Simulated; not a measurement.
# Ge8Co4, PBEsol +U: a self-consistent calculation at fixed positions

Program: an electronic-structure code (development build), plane waves with its own PAW datasets. The cell is a known structure type with other elements put in, at an estimated volume. It was generated, and needn't be a real material.

## Input

Lengths are in Å, energies in eV and positions fractional. Keys for the starting density, mixing and convergence are left out.

```yaml
crystal:
  lattice:
    - [-4.234642, 0.0, 2.379002]
    - [0.0, 0.0, 4.758004]
    - [0.0, 8.037802, 2.379002]
  atoms:
    - { symbol: Ge, position: [0.75, 0.5369, 0.4262] }
    - { symbol: Ge, position: [0.75, 0.7131, 0.0738] }
    - { symbol: Ge, position: [0.25, 0.4631, 0.5738] }
    - { symbol: Ge, position: [0.25, 0.2869, 0.9262] }
    - { symbol: Ge, position: [0.0702, 0.9649, 0.25] }
    - { symbol: Ge, position: [0.4298, 0.2851, 0.25] }
    - { symbol: Ge, position: [0.9298, 0.0351, 0.75] }
    - { symbol: Ge, position: [0.5702, 0.7149, 0.75] }
    - { symbol: Co, position: [0.75, 0.2529, 0.9942] }
    - { symbol: Co, position: [0.75, 0.9971, 0.5058] }
    - { symbol: Co, position: [0.25, 0.7471, 0.0058] }
    - { symbol: Co, position: [0.25, 0.0029, 0.4942] }
kpoints:
  mp_grid: { grid: [4, 5, 3], shift: [0.0, 0.5, 0.5] }
magnetization:
  spin_polarized: false
scf:
  occupations: { method: fermi_dirac }
  lower_state_search: "off"
hamiltonian:
  pseudopotentials: { kind: paw }
  xc: pbesol
  hubbard: { projectors: atomic, sites: [{ species: Co, l: d, u_eff: 4.97 }] }
basis:
  ecutwfc: 420
```

## Result

- Free energy: -54389.3221 eV per cell, -4532.4435 eV per atom (its zero depends on the PAW datasets)
- Energy extrapolated to zero smearing: -54389.2209 eV per cell
- Valence electrons: 180
- k-points at the start of the run: 31
- Spin: not polarised

Electrons near each atom are the smooth valence density's integral over a sphere (radii in Å: Ge 1.40, Co 1.39). The spheres may overlap, only waves up to 11 Å⁻¹ are summed, and the values aren't ionic charges.

| Atom | Electrons |
|---|---|
| Ge 1 | 13.15 |
| Ge 2 | 13.15 |
| Ge 3 | 13.15 |
| Ge 4 | 13.15 |
| Ge 5 | 13.13 |
| Ge 6 | 13.13 |
| Ge 7 | 13.13 |
| Ge 8 | 13.13 |
| Co 9 | 17.45 |
| Co 10 | 17.45 |
| Co 11 | 17.45 |
| Co 12 | 17.45 |

Eigenvalues of the Hubbard occupation matrices (for one spin):

- Co 9 3d: 0.80 0.83 0.88 0.90 0.90
- Co 10 3d: 0.80 0.84 0.88 0.90 0.90
- Co 11 3d: 0.80 0.83 0.88 0.90 0.90
- Co 12 3d: 0.80 0.84 0.88 0.90 0.90

Long-wave Fourier components of the smooth valence density, as its integral over the cell times exp(-iG·r), in electrons:

| h k l | d, Å | Re | Im |
|---|---|---|---|
| 0 0 2 | 4.019 | 39.4 | 0.00 |
| 0 1 0 | 4.017 | 18.2 | 0.00 |
| 0 1 1 | 4.017 | -18.2 | 0.00 |
| 1 1 0 | 4.017 | 18.2 | 0.00 |
| 1 1 1 | 4.017 | 18.2 | 0.00 |
| 1 0 1 | 3.747 | -1.11 | 0.00 |
| 1 0 -1 | 3.747 | 1.11 | 0.00 |
| 0 1 2 | 3.280 | 10.2 | 0.00 |
| 0 1 -1 | 3.280 | -10.2 | 0.00 |
| 1 1 2 | 3.280 | 10.2 | 0.00 |
| 1 1 -1 | 3.280 | 10.2 | 0.00 |
| 0 1 3 | 2.541 | 15.1 | 0.00 |
| 0 1 -2 | 2.541 | -15.1 | 0.00 |
| 1 1 3 | 2.541 | -15.1 | 0.00 |

This state isn't known to be the ground state.
